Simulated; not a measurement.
# Eu4S7B2, PBE: a self-consistent calculation at fixed positions

Program: an electronic-structure code (development build), plane waves with its own PAW datasets. The cell is a crystal's, with a point defect. It was generated, and needn't be a real material.

## Input

Lengths are in Å, energies in eV and positions fractional. Keys for the starting density, mixing and convergence are left out.

```yaml
crystal:
  lattice:
    - [6.289434, -0.038463, -0.021932]
    - [-0.038925, 6.392284, -0.008795]
    - [-2.534882, 0.004944, 7.508763]
  atoms:
    - { symbol: Eu, position: [0.798461, 0.257556, 0.466976] }
    - { symbol: Eu, position: [0.242579, 0.765074, 0.563739] }
    - { symbol: S, position: [0.999155, 0.995207, 0.237025] }
    - { symbol: S, position: [0.00124, 0.507692, 0.789846] }
    - { symbol: S, position: [0.033786, 0.473412, 0.217192] }
    - { symbol: S, position: [0.410346, 0.231541, 0.147998] }
    - { symbol: S, position: [0.577335, 0.741056, 0.856103] }
    - { symbol: Eu, position: [0.675273, 0.241191, 0.910716] }
    - { symbol: Eu, position: [0.274919, 0.769789, 0.086823] }
    - { symbol: S, position: [0.373915, 0.223277, 0.551641] }
    - { symbol: S, position: [0.612876, 0.752548, 0.450195] }
    - { symbol: B, position: [0.238666, 0.20904, 0.3101] }
    - { symbol: B, position: [0.768487, 0.766754, 0.709156] }
kpoints:
  mp_grid: { grid: [3, 3, 3], shift: [0.0, 0.0, 0.0] }
magnetization:
  spin_polarized: false
scf:
  occupations: { method: fermi_dirac }
  lower_state_search: "off"
hamiltonian:
  pseudopotentials: { kind: paw }
  xc: pbe
basis:
  ecutwfc: 420
```

## Result

- Free energy: -41681.5285 eV per cell, -3206.2714 eV per atom (its zero depends on the PAW datasets)
- Energy extrapolated to zero smearing: -41679.7655 eV per cell
- Valence electrons: 116
- k-points at the start of the run: 14
- Spin: not polarised

Electrons near each atom are the smooth valence density's integral over a sphere (radii in Å: Eu 1.40, S 1.32, B 1.15). The spheres may overlap, only waves up to 11 Å⁻¹ are summed, and the values aren't ionic charges.

| Atom | Electrons |
|---|---|
| Eu 1 | 14.66 |
| Eu 2 | 14.76 |
| S 3 | 5.46 |
| S 4 | 5.32 |
| S 5 | 5.36 |
| S 6 | 5.46 |
| S 7 | 5.49 |
| Eu 8 | 14.66 |
| Eu 9 | 14.70 |
| S 10 | 5.54 |
| S 11 | 5.41 |
| B 12 | 3.13 |
| B 13 | 2.69 |

Long-wave Fourier components of the smooth valence density, as its integral over the cell times exp(-iG·r), in electrons:

| h k l | d, Å | Re | Im |
|---|---|---|---|
| 0 0 1 | 7.500 | -5.41 | -2.33 |
| 0 1 0 | 6.392 | 0.38 | -0.35 |
| 1 0 0 | 5.952 | -4.21 | -3.65 |
| 1 0 -1 | 5.632 | 4.93 | 6.22 |
| 0 1 -1 | 4.872 | 2.09 | 5.87 |
| 0 1 1 | 4.858 | -4.20 | -4.00 |
| 1 -1 0 | 4.383 | -39.4 | -2.63 |
| 1 1 0 | 4.329 | 28.4 | -2.88 |
| 1 -1 -1 | 4.246 | -3.71 | 0.97 |
| 1 1 -1 | 4.205 | 2.02 | 9.14 |
| 1 0 1 | 4.066 | -17.3 | -7.33 |
| 1 0 -2 | 3.769 | 24.0 | 4.21 |
| 0 0 2 | 3.750 | 19.5 | -3.46 |
| 1 -1 1 | 3.446 | -0.04 | -9.03 |

This state isn't known to be the ground state.
